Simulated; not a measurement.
# Cs2Zr2Cu2Se6, r2SCAN with spin-orbit coupling: a self-consistent calculation at fixed positions

Program: an electronic-structure code (development build), plane waves with its own PAW datasets. The cell is strained, with displaced atoms. It was generated, and needn't be a real material.

## Input

Lengths are in Å, energies in eV and positions fractional. Keys for the starting density, mixing and convergence are left out.

```yaml
crystal:
  lattice:
    - [3.83138, -0.013486, 0.015877]
    - [1.943058, -7.726461, 0.050642]
    - [-0.041554, 0.055075, -10.195983]
  atoms:
    - { symbol: Cs, position: [0.737115, 0.505308, 0.758911] }
    - { symbol: Cs, position: [0.244997, 0.48692, 0.240666] }
    - { symbol: Zr, position: [0.975005, 0.003268, 0.004056] }
    - { symbol: Zr, position: [0.012802, 0.998609, 0.49621] }
    - { symbol: Cu, position: [0.476003, 0.073485, 0.747096] }
    - { symbol: Cu, position: [0.529286, 0.930699, 0.254948] }
    - { symbol: Se, position: [0.37887, 0.232092, 0.963921] }
    - { symbol: Se, position: [0.623841, 0.77127, 0.447698] }
    - { symbol: Se, position: [0.620262, 0.767271, 0.052107] }
    - { symbol: Se, position: [0.400058, 0.222879, 0.552603] }
    - { symbol: Se, position: [0.052984, 0.891826, 0.747105] }
    - { symbol: Se, position: [0.93793, 0.103976, 0.253892] }
kpoints:
  mp_grid: { grid: [5, 3, 2], shift: [0.0, 0.5, 0.5] }
magnetization:
  noncollinear: true
  spin_orbit: true
scf:
  occupations: { method: fermi_dirac, width: 0.0103 }
hamiltonian:
  pseudopotentials: { kind: paw_fr }
  xc: r2scan
basis:
  ecutwfc: 500
```

## Result

- Free energy: -65849.8699 eV per cell, -5487.4892 eV per atom (its zero depends on the PAW datasets)
- Energy extrapolated to zero smearing: -65849.8699 eV per cell
- Valence electrons: 176
- k-points at the start of the run: 15
- Spin: spinor wavefunctions, with every site's spin moment under 0.01 μB

Electrons near each atom are the smooth valence density's integral over a sphere (radii in Å: Cs 1.40, Zr 1.40, Cu 1.40, Se 1.40). The spheres may overlap, only waves up to 11 Å⁻¹ are summed, and the values aren't ionic charges.

| Atom | Electrons |
|---|---|
| Cs 1 | 6.73 |
| Cs 2 | 6.72 |
| Zr 3 | 9.97 |
| Zr 4 | 10.04 |
| Cu 5 | 18.80 |
| Cu 6 | 18.90 |
| Se 7 | 15.24 |
| Se 8 | 15.27 |
| Se 9 | 15.22 |
| Se 10 | 15.30 |
| Se 11 | 15.30 |
| Se 12 | 15.39 |

Long-wave Fourier components of the smooth valence density, as its integral over the cell times exp(-iG·r), in electrons:

| h k l | d, Å | Re | Im |
|---|---|---|---|
| 0 0 1 | 10.195 | -0.22 | -1.99 |
| 0 1 0 | 7.719 | 70.3 | -0.49 |
| 0 1 -1 | 6.187 | -16.9 | 0.07 |
| 0 1 1 | 6.122 | 10.7 | -1.67 |
| 0 0 2 | 5.098 | -10.3 | -1.86 |
| 0 1 -2 | 4.275 | -16.3 | -1.03 |
| 0 1 2 | 4.233 | -21.1 | -1.01 |
| 0 2 0 | 3.860 | 0.95 | -1.09 |
| 1 1 0 | 3.724 | -30.4 | 3.33 |
| 1 0 0 | 3.712 | -30.8 | 3.10 |
| 0 2 -1 | 3.623 | -6.57 | 0.53 |
| 0 2 1 | 3.597 | 4.51 | -0.18 |
| 1 1 -1 | 3.510 | 17.0 | -0.73 |
| 1 0 -1 | 3.494 | -14.6 | 0.14 |

This state isn't known to be the ground state.
